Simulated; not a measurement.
# ScPd2IrB, a composed functional +U: a self-consistent calculation at fixed positions

Program: an electronic-structure code (development build), plane waves with its own PAW datasets. The cell is a crystal's, with a point defect. It was generated, and needn't be a real material.

## Input

Lengths are in Å, energies in eV and positions fractional. Keys for the starting density, mixing and convergence are left out.

```yaml
crystal:
  lattice:
    - [4.205062, -0.067832, -0.08848]
    - [-0.067832, 3.868276, -0.069452]
    - [-0.08848, -0.069452, 4.024306]
  atoms:
    - { symbol: Sc, position: [0.99736, 0.997727, 0.993372] }
    - { symbol: Pd, position: [0.012049, 0.502698, 0.499996] }
    - { symbol: Pd, position: [0.491105, 0.990152, 0.503324] }
    - { symbol: Ir, position: [0.508195, 0.496518, 0.998768] }
    - { symbol: B, position: [0.507144, 0.496873, 0.504828] }
kpoints:
  mp_grid: { grid: [4, 5, 5], shift: [0.0, 0.5, 0.0] }
magnetization:
  spin_polarized: false
scf:
  occupations: { method: fermi_dirac, width: 0.0646 }
  lower_state_search: "off"
hamiltonian:
  pseudopotentials: { kind: paw }
  xc:
    exchange: { pbe: { weight: 1.0, kappa: 0.894, mu: 0.2555 } }
    correlation: lyp
  hubbard:
    projectors: all-electron-ortho-atomic
    sites: [{ species: Ir, l: d, u_eff: 3.52 }]
basis:
  ecutwfc: 420
```

## Result

- Free energy: -28279.9169 eV per cell, -5655.9834 eV per atom (its zero depends on the PAW datasets)
- Energy extrapolated to zero smearing: -28279.9020 eV per cell
- Valence electrons: 67
- k-points at the start of the run: 51
- Spin: not polarised

Electrons near each atom are the smooth valence density's integral over a sphere (radii in Å: Sc 1.40, Pd 1.40, Ir 1.40, B 1.15). The spheres may overlap, only waves up to 11 Å⁻¹ are summed, and the values aren't ionic charges.

| Atom | Electrons |
|---|---|
| Sc 1 | 9.67 |
| Pd 2 | 17.73 |
| Pd 3 | 17.98 |
| Ir 4 | 16.52 |
| B 5 | 3.98 |

Eigenvalues of the Hubbard occupation matrices (for one spin):

- Ir 4 5d: 0.76 0.78 0.80 0.89 0.90

Long-wave Fourier components of the smooth valence density, as its integral over the cell times exp(-iG·r), in electrons:

| h k l | d, Å | Re | Im |
|---|---|---|---|
| 1 0 0 | 4.200 | -6.92 | -0.98 |
| 0 0 1 | 4.020 | -9.50 | 0.78 |
| 0 1 0 | 3.865 | -6.60 | 0.89 |
| 1 0 -1 | 2.970 | -2.34 | 2.19 |
| 1 -1 0 | 2.895 | -5.60 | -0.05 |
| 1 0 1 | 2.842 | -2.25 | 1.91 |
| 0 1 -1 | 2.838 | -2.19 | -1.35 |
| 1 1 0 | 2.796 | -5.44 | -0.40 |
| 0 1 1 | 2.737 | -2.13 | -0.59 |
| 1 1 -1 | 2.357 | 29.8 | 0.07 |
| 1 -1 -1 | 2.352 | 29.8 | -1.19 |
| 1 -1 1 | 2.345 | 29.8 | -0.97 |
| 1 1 1 | 2.238 | 28.0 | 0.27 |
| 2 0 0 | 2.100 | 26.9 | -0.88 |

This state isn't known to be the ground state.
